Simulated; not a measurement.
# Tb2Te2, PBE +U: a self-consistent calculation at fixed positions

Program: an electronic-structure code (development build), plane waves with its own PAW datasets. The cell matches entry 1539731 of the Crystallography Open Database, at 0.985 times its volume per atom.

## Input

Lengths are in Å, energies in eV and positions fractional. Keys for the starting density, mixing and convergence are left out.

```yaml
crystal:
  lattice:
    - [0.0, 3.0398643, 3.0398643]
    - [3.0398643, 0.0, 3.0398643]
    - [6.07972861, 6.07972861, 0.0]
  atoms:
    - { symbol: Tb, position: [0.0, 0.0, 0.0], spin: 6.0 }
    - { symbol: Tb, position: [0.0, 0.0, 0.5], spin: -6.0 }
    - { symbol: Te, position: [0.5, 0.5, 0.25] }
    - { symbol: Te, position: [0.5, 0.5, 0.75] }
kpoints:
  mp_grid: { grid: [5, 5, 3], shift: [0.5, 0.5, 0.5] }
magnetization:
  spin_polarized: true
scf:
  occupations: { method: fermi_dirac, width: 0.0157 }
hamiltonian:
  pseudopotentials: { kind: paw }
  xc: pbe
  hubbard:
    projectors: all-electron-ortho-atomic
    sites: [{ species: Tb, l: f, u_eff: 3.66 }]
basis:
  ecutwfc: 420
```

## Result

- Free energy: -33851.9770 eV per cell, -8462.9943 eV per atom (its zero depends on the PAW datasets)
- Energy extrapolated to zero smearing: -33851.9759 eV per cell
- Valence electrons: 70
- k-points at the start of the run: 38 (the crystal's symmetry wasn't imposed)
- Spin: collinear
- Total spin moment of the cell: about -0.1 μB

Electrons near each atom are the smooth valence density's integral over a sphere (radii in Å: Tb 1.40, Te 1.40). The spheres may overlap, only waves up to 11 Å⁻¹ are summed, and the values aren't ionic charges. The spin moments are the program's own, from other spheres that don't overlap.

| Atom | Electrons | Spin moment, μB |
|---|---|---|
| Tb 1 | 16.78 | 5.99 |
| Tb 2 | 16.78 | -6.03 |
| Te 3 | 14.33 | 0.00 |
| Te 4 | 14.33 | 0.00 |

Long-wave Fourier components of the smooth valence density, as its integral over the cell times exp(-iG·r), in electrons:

| h k l | d, Å | Re | Im |
|---|---|---|---|
| 0 0 2 | 3.510 | 4.30 | 0.00 |
| 1 1 2 | 3.510 | 4.32 | 0.00 |
| 0 1 0 | 3.510 | 4.31 | 0.00 |
| 1 0 0 | 3.510 | 4.31 | 0.00 |
| 1 0 2 | 3.040 | 42.2 | 0.00 |
| 0 1 2 | 3.040 | 42.2 | 0.00 |
| 1 1 0 | 3.040 | 42.2 | 0.00 |
| 1 1 4 | 2.150 | 29.8 | 0.00 |
| 0 1 -2 | 2.150 | 29.8 | 0.00 |
| 1 0 -2 | 2.150 | 29.8 | 0.00 |
| 1 2 2 | 2.150 | 29.8 | 0.00 |
| 1 -1 0 | 2.150 | 29.8 | 0.00 |
| 2 1 2 | 2.150 | 29.8 | 0.00 |
| 0 1 4 | 1.833 | 2.97 | 0.00 |

This state isn't known to be the ground state. An open f shell has many self-consistent states, and a run often ends in a higher one.
